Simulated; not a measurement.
# Au2I6, a composed functional: a self-consistent calculation at fixed positions

Program: an electronic-structure code (development build), plane waves with its own PAW datasets. The cell is a known structure type with other elements put in, at an estimated volume. It was generated, and needn't be a real material.

## Input

Lengths are in Å, energies in eV and positions fractional. Keys for the starting density, mixing and convergence are left out.

```yaml
crystal:
  lattice:
    - [3.537244, 6.126685, 0.0]
    - [-3.537244, 6.126685, 0.0]
    - [0.0, -4.084456, 7.012978]
  atoms:
    - { symbol: Au, position: [0.1985, 0.1985, 0.5955] }
    - { symbol: Au, position: [0.8015, 0.8015, 0.4045] }
    - { symbol: I, position: [0.4307, 0.067, 0.2466] }
    - { symbol: I, position: [0.7489, 0.4307, 0.2466] }
    - { symbol: I, position: [0.067, 0.7489, 0.2466] }
    - { symbol: I, position: [0.5693, 0.933, 0.7534] }
    - { symbol: I, position: [0.2511, 0.5693, 0.7534] }
    - { symbol: I, position: [0.933, 0.2511, 0.7534] }
kpoints:
  mp_grid: { grid: [2, 2, 2], shift: [0, 0, 0] }
magnetization:
  spin_polarized: false
scf:
  occupations: { method: fermi_dirac }
hamiltonian:
  pseudopotentials: { kind: paw }
  xc:
    exchange: pbe
    correlation: pbe
    exx: { coeff: 0.28, omega: 0.213 }
basis:
  ecutwfc: 420
```

## Result

The hybrid ran on the mesh above. Its free energy and density were then corrected to a 3×3×3 mesh, by adding the change that a PBE run showed between the two meshes.

- Free energy: -71410.4935 eV per cell, -8926.3117 eV per atom (its zero depends on the PAW datasets)
- Valence electrons: 140
- k-points at the start of the run: 4
- Spin: not polarised

Electrons near each atom are the smooth valence density's integral over a sphere (radii in Å: Au 1.40, I 1.40). The spheres may overlap, only waves up to 11 Å⁻¹ are summed, and the values aren't ionic charges.

| Atom | Electrons |
|---|---|
| Au 1 | 17.99 |
| Au 2 | 17.99 |
| I 3 | 15.07 |
| I 4 | 15.07 |
| I 5 | 15.07 |
| I 6 | 15.07 |
| I 7 | 15.07 |
| I 8 | 15.07 |

Long-wave Fourier components of the smooth valence density, as its integral over the cell times exp(-iG·r), in electrons:

| h k l | d, Å | Re | Im |
|---|---|---|---|
| 0 0 1 | 7.013 | -26.4 | 0.00 |
| 0 1 0 | 5.882 | 10.4 | 0.00 |
| 1 0 0 | 5.882 | 10.4 | 0.00 |
| 1 1 -1 | 5.882 | 10.4 | 0.00 |
| 1 1 0 | 5.294 | -30.2 | 0.00 |
| 0 1 -1 | 5.294 | -30.2 | 0.00 |
| 1 0 -1 | 5.294 | -30.2 | 0.00 |
| 0 1 1 | 3.991 | 12.0 | 0.00 |
| 1 0 1 | 3.991 | 12.0 | 0.00 |
| 1 1 -2 | 3.991 | 12.0 | 0.00 |
| 1 2 -1 | 3.537 | -7.59 | 0.00 |
| 1 -1 0 | 3.537 | -7.59 | 0.00 |
| 2 1 -1 | 3.537 | -7.59 | 0.00 |
| 0 0 2 | 3.506 | -58.5 | 0.00 |

This state isn't known to be the ground state.
